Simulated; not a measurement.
# Rh3Ti3Al2O2Cl2, a composed functional: a self-consistent calculation at fixed positions

Program: an electronic-structure code (development build), plane waves with its own PAW datasets. The cell is a stack of two films. It was generated, and needn't be a real material.

## Input

Lengths are in Å, energies in eV and positions fractional. Keys for the starting density, mixing and convergence are left out.

```yaml
crystal:
  lattice:
    - [3.294086, -0.06343, 0.018351]
    - [0.063526, -3.277004, 0.016502]
    - [0.099861, -0.08966, 17.929543]
  atoms:
    - { symbol: Rh, position: [0.01298, 0.805531, 0.039067] }
    - { symbol: Rh, position: [0.020652, 0.805129, 0.196709] }
    - { symbol: Rh, position: [0.037124, 0.8665, 0.341802] }
    - { symbol: Ti, position: [0.539018, 0.314372, 0.118508] }
    - { symbol: Ti, position: [0.586628, 0.283129, 0.267106] }
    - { symbol: Ti, position: [0.510123, 0.358994, 0.418849] }
    - { symbol: Al, position: [0.81913, 0.664947, 0.756579] }
    - { symbol: Al, position: [0.282804, 0.143654, 0.688213] }
    - { symbol: O, position: [0.327003, 0.673007, 0.702855] }
    - { symbol: O, position: [0.781063, 0.212139, 0.755652] }
    - { symbol: Cl, position: [0.309349, 0.715164, 0.880758] }
    - { symbol: Cl, position: [0.825932, 0.19608, 0.569037] }
kpoints:
  mp_grid: { grid: [6, 6, 1], shift: [0.0, 0.5, 0.0] }
magnetization:
  spin_polarized: false
scf:
  occupations: { method: cold, width: 0.134 }
  lower_state_search: "off"
hamiltonian:
  pseudopotentials: { kind: paw }
  xc: { exchange: { rpbe: 0.32, rpw86: 0.68 }, correlation: pbe }
basis:
  ecutwfc: 420
```

## Result

- Free energy: -31273.6286 eV per cell, -2606.1357 eV per atom (its zero depends on the PAW datasets)
- Energy extrapolated to zero smearing: -31273.6262 eV per cell
- Valence electrons: 119
- k-points at the start of the run: 18
- Spin: not polarised

Electrons near each atom are the smooth valence density's integral over a sphere (radii in Å: Rh 1.40, Ti 1.40, Al 1.40, O 0.95, Cl 1.28). The spheres may overlap, only waves up to 11 Å⁻¹ are summed, and the values aren't ionic charges.

| Atom | Electrons |
|---|---|
| Rh 1 | 16.04 |
| Rh 2 | 16.54 |
| Rh 3 | 16.48 |
| Ti 4 | 10.98 |
| Ti 5 | 11.33 |
| Ti 6 | 10.78 |
| Al 7 | 4.97 |
| Al 8 | 4.31 |
| O 9 | 6.09 |
| O 10 | 6.06 |
| Cl 11 | 6.17 |
| Cl 12 | 6.19 |

Long-wave Fourier components of the smooth valence density, as its integral over the cell times exp(-iG·r), in electrons:

| h k l | d, Å | Re | Im |
|---|---|---|---|
| 0 0 1 | 17.928 | 6.10 | -34.8 |
| 0 0 2 | 8.964 | -19.1 | -4.77 |
| 0 0 3 | 5.976 | 9.65 | -14.3 |
| 0 0 4 | 4.482 | -1.23 | -4.60 |
| 0 0 5 | 3.586 | 3.15 | 1.17 |
| 1 0 0 | 3.292 | 11.4 | 1.68 |
| 0 1 0 | 3.275 | 5.40 | 9.05 |
| 1 0 1 | 3.244 | 10.6 | -12.2 |
| 1 0 -1 | 3.232 | 6.47 | 4.99 |
| 0 1 1 | 3.227 | 5.82 | 8.82 |
| 0 1 -1 | 3.216 | -2.31 | 20.6 |
| 1 0 2 | 3.101 | 4.95 | -5.46 |
| 0 1 2 | 3.086 | -2.60 | 0.81 |
| 1 0 -2 | 3.079 | -4.20 | 2.58 |

This state isn't known to be the ground state.
